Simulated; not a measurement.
# Cu2Se2Fe2O2, PBE +U: a self-consistent calculation at fixed positions

Program: an electronic-structure code (development build), plane waves with its own PAW datasets. The cell is a known structure type with other elements put in, then strained and with its atoms displaced. It was generated, and needn't be a real material.

## Input

Lengths are in Å, energies in eV and positions fractional. Keys for the starting density, mixing and convergence are left out.

```yaml
crystal:
  lattice:
    - [3.844475, -0.015143, -0.003274]
    - [-0.015143, 3.882712, -0.029067]
    - [-0.007405, -0.065749, 8.627495]
  atoms:
    - { symbol: Cu, position: [0.723946, 0.222245, 0.483354], spin: 1.0 }
    - { symbol: Cu, position: [0.19873, 0.733589, 0.496392], spin: -1.0 }
    - { symbol: Se, position: [0.241704, 0.263863, 0.339381] }
    - { symbol: Se, position: [0.756367, 0.783102, 0.652657] }
    - { symbol: Fe, position: [0.281885, 0.759401, 0.004188], spin: 4.0 }
    - { symbol: Fe, position: [0.721596, 0.251809, 0.005074], spin: -4.0 }
    - { symbol: O, position: [0.254617, 0.226516, 0.921538] }
    - { symbol: O, position: [0.764767, 0.766387, 0.07766] }
kpoints:
  mp_grid: { grid: [5, 5, 2], shift: [0.0, 0.5, 0.0] }
magnetization:
  spin_polarized: true
scf:
  occupations: { method: fermi_dirac }
hamiltonian:
  pseudopotentials: { kind: paw }
  xc: pbe
  hubbard:
    projectors: atomic
    sites:
      - { species: Cu, l: d, u_eff: 6.5 }
      - { species: Fe, l: d, u_eff: 1.76 }
basis:
  ecutwfc: 420
```

## Result

- Free energy: -34279.0241 eV per cell, -4284.8780 eV per atom (its zero depends on the PAW datasets)
- Energy extrapolated to zero smearing: -34278.9539 eV per cell
- Valence electrons: 114
- k-points at the start of the run: 26
- Spin: collinear
- Total spin moment of the cell: about 0.0 μB

Electrons near each atom are the smooth valence density's integral over a sphere (radii in Å: Cu 1.40, Se 1.40, Fe 1.40, O 0.95). The spheres may overlap, only waves up to 11 Å⁻¹ are summed, and the values aren't ionic charges. The spin moments are the program's own, from other spheres that don't overlap.

| Atom | Electrons | Spin moment, μB |
|---|---|---|
| Cu 1 | 18.99 | -0.01 |
| Cu 2 | 19.01 | 0.00 |
| Se 3 | 15.21 | -0.01 |
| Se 4 | 15.17 | -0.01 |
| Fe 5 | 15.63 | 3.18 |
| Fe 6 | 15.57 | -3.18 |
| O 7 | 5.65 | -0.01 |
| O 8 | 5.68 | 0.00 |

Long-wave Fourier components of the smooth valence density, as its integral over the cell times exp(-iG·r), in electrons:

| h k l | d, Å | Re | Im |
|---|---|---|---|
| 0 0 1 | 8.627 | -12.7 | -3.59 |
| 0 0 2 | 4.313 | 54.5 | 2.17 |
| 0 1 0 | 3.882 | 4.52 | -0.07 |
| 1 0 0 | 3.844 | -0.89 | 0.63 |
| 0 1 -1 | 3.561 | 16.1 | -3.33 |
| 0 1 1 | 3.520 | -16.5 | 2.13 |
| 1 0 -1 | 3.514 | 6.43 | -0.84 |
| 1 0 1 | 3.509 | -21.1 | -1.11 |
| 0 1 -2 | 2.908 | -26.9 | 3.84 |
| 0 0 3 | 2.876 | 15.5 | -5.75 |
| 1 0 -2 | 2.873 | -26.5 | 1.68 |
| 1 0 2 | 2.867 | 22.2 | 0.90 |
| 0 1 2 | 2.864 | 30.2 | -0.79 |
| 1 -1 0 | 2.743 | -20.2 | -0.98 |

This state isn't known to be the ground state.
